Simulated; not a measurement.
# Pd4Sb4Se4, r2SCAN with spin-orbit coupling: a self-consistent calculation at fixed positions

Program: an electronic-structure code (development build), plane waves with its own PAW datasets. The cell matches entry 9012264 of the Crystallography Open Database, at 1.022 times its volume per atom.

## Input

Lengths are in Å, energies in eV and positions fractional. Keys for the starting density, mixing and convergence are left out.

```yaml
crystal:
  lattice:
    - [6.369007, 0.0, 0.0]
    - [0.0, 6.369007, 0.0]
    - [0.0, 0.0, 6.369007]
  atoms:
    - { symbol: Pd, position: [0.99618, 0.99618, 0.99618] }
    - { symbol: Pd, position: [0.50382, 0.00382, 0.49618] }
    - { symbol: Pd, position: [0.49618, 0.50382, 0.00382] }
    - { symbol: Pd, position: [0.00382, 0.49618, 0.50382] }
    - { symbol: Sb, position: [0.62342, 0.62342, 0.62342] }
    - { symbol: Sb, position: [0.87658, 0.37658, 0.12342] }
    - { symbol: Sb, position: [0.12342, 0.87658, 0.37658] }
    - { symbol: Sb, position: [0.37658, 0.12342, 0.87658] }
    - { symbol: Se, position: [0.38203, 0.38203, 0.38203] }
    - { symbol: Se, position: [0.11797, 0.61797, 0.88203] }
    - { symbol: Se, position: [0.88203, 0.11797, 0.61797] }
    - { symbol: Se, position: [0.61797, 0.88203, 0.11797] }
kpoints:
  mp_grid: { grid: [3, 3, 3], shift: [0.0, 0.0, 0.0] }
magnetization:
  noncollinear: true
  spin_orbit: true
scf:
  occupations: { method: fermi_dirac }
hamiltonian:
  pseudopotentials: { kind: paw_fr }
  xc: r2scan
basis:
  ecutwfc: 500
```

## Result

- Free energy: -75771.8174 eV per cell, -6314.3181 eV per atom (its zero depends on the PAW datasets)
- Energy extrapolated to zero smearing: -75771.7250 eV per cell
- Valence electrons: 196
- k-points at the start of the run: 4
- Spin: spinor wavefunctions, with every site's spin moment under 0.01 μB

Electrons near each atom are the smooth valence density's integral over a sphere (radii in Å: Pd 1.40, Sb 1.40, Se 1.40). The spheres may overlap, only waves up to 11 Å⁻¹ are summed, and the values aren't ionic charges.

| Atom | Electrons |
|---|---|
| Pd 1 | 17.42 |
| Pd 2 | 17.42 |
| Pd 3 | 17.42 |
| Pd 4 | 17.42 |
| Sb 5 | 13.05 |
| Sb 6 | 13.05 |
| Sb 7 | 13.05 |
| Sb 8 | 13.05 |
| Se 9 | 15.03 |
| Se 10 | 15.03 |
| Se 11 | 15.03 |
| Se 12 | 15.03 |

Long-wave Fourier components of the smooth valence density, as its integral over the cell times exp(-iG·r), in electrons:

| h k l | d, Å | Re | Im |
|---|---|---|---|
| 0 1 1 | 4.504 | 0.00 | 4.83 |
| 0 1 -1 | 4.504 | 0.00 | 4.83 |
| 1 0 1 | 4.504 | 0.00 | 4.83 |
| 1 0 -1 | 4.504 | 0.00 | -4.83 |
| 1 1 0 | 4.504 | 0.00 | 4.83 |
| 1 -1 0 | 4.504 | 0.00 | 4.83 |
| 1 1 1 | 3.677 | 19.0 | 0.96 |
| 1 1 -1 | 3.677 | 19.0 | -0.96 |
| 1 -1 1 | 3.677 | 19.0 | -0.96 |
| 1 -1 -1 | 3.677 | 19.0 | 0.96 |
| 0 0 2 | 3.184 | 53.4 | 0.00 |
| 0 2 0 | 3.184 | 53.4 | 0.00 |
| 2 0 0 | 3.184 | 53.4 | 0.00 |
| 0 1 2 | 2.848 | 0.00 | -4.83 |

This state isn't known to be the ground state.
